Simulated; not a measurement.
# Cs4Pd2C4, a composed functional: a self-consistent calculation at fixed positions

Program: an electronic-structure code (development build), plane waves with its own PAW datasets. The cell is strained, with displaced atoms. It was generated, and needn't be a real material.

## Input

Lengths are in Å, energies in eV and positions fractional. Keys for the starting density, mixing and convergence are left out.

```yaml
crystal:
  lattice:
    - [2.915575, 5.048226, 0.026282]
    - [-2.867205, 5.048888, 5.435322]
    - [2.949573, -5.039266, 5.470194]
  atoms:
    - { symbol: Cs, position: [0.308729, 0.819329, 0.469599] }
    - { symbol: Cs, position: [0.351835, 0.306454, 0.973471] }
    - { symbol: Cs, position: [0.695435, 0.669774, 0.040442] }
    - { symbol: Cs, position: [0.671973, 0.203016, 0.543225] }
    - { symbol: Pd, position: [0.025086, 0.979592, 0.008806] }
    - { symbol: Pd, position: [0.984555, 0.522138, 0.485465] }
    - { symbol: C, position: [0.010156, 0.169625, 0.178537] }
    - { symbol: C, position: [0.003445, 0.675823, 0.688087] }
    - { symbol: C, position: [0.987619, 0.318089, 0.285355] }
    - { symbol: C, position: [0.027121, 0.785342, 0.823338] }
kpoints:
  mp_grid: { grid: [4, 3, 3], shift: [0.5, 0.0, 0.0] }
magnetization:
  spin_polarized: false
scf:
  occupations: { method: fermi_dirac }
  lower_state_search: "off"
hamiltonian:
  pseudopotentials: { kind: paw }
  xc: { exchange: rpbe, correlation: none }
basis:
  ecutwfc: 420
```

## Result

- Free energy: -37212.5580 eV per cell, -3721.2558 eV per atom (its zero depends on the PAW datasets)
- Energy extrapolated to zero smearing: -37212.5578 eV per cell
- Valence electrons: 88
- k-points at the start of the run: 18
- Spin: not polarised

Electrons near each atom are the smooth valence density's integral over a sphere (radii in Å: Cs 1.40, Pd 1.40, C 1.06). The spheres may overlap, only waves up to 11 Å⁻¹ are summed, and the values aren't ionic charges.

| Atom | Electrons |
|---|---|
| Cs 1 | 6.68 |
| Cs 2 | 6.68 |
| Cs 3 | 6.69 |
| Cs 4 | 6.67 |
| Pd 5 | 17.48 |
| Pd 6 | 17.41 |
| C 7 | 3.97 |
| C 8 | 4.10 |
| C 9 | 3.87 |
| C 10 | 4.04 |

Long-wave Fourier components of the smooth valence density, as its integral over the cell times exp(-iG·r), in electrons:

| h k l | d, Å | Re | Im |
|---|---|---|---|
| 0 0 1 | 7.448 | 1.19 | -2.74 |
| 0 1 0 | 7.358 | -1.44 | 4.02 |
| 0 1 1 | 5.452 | 17.3 | -0.67 |
| 1 1 0 | 5.160 | 1.24 | 0.55 |
| 1 0 -1 | 5.122 | -0.19 | -0.29 |
| 1 0 0 | 5.047 | 33.9 | -1.02 |
| 1 1 -1 | 5.046 | 33.3 | -1.72 |
| 0 1 -1 | 5.041 | 30.2 | -0.77 |
| 1 1 1 | 3.730 | 5.14 | 0.03 |
| 0 0 2 | 3.724 | 34.0 | -1.06 |
| 1 2 0 | 3.707 | 35.0 | -2.63 |
| 1 0 -2 | 3.700 | 5.34 | -1.29 |
| 0 2 0 | 3.679 | 6.48 | -1.52 |
| 1 -1 -1 | 3.678 | 34.4 | 0.10 |

This state isn't known to be the ground state.
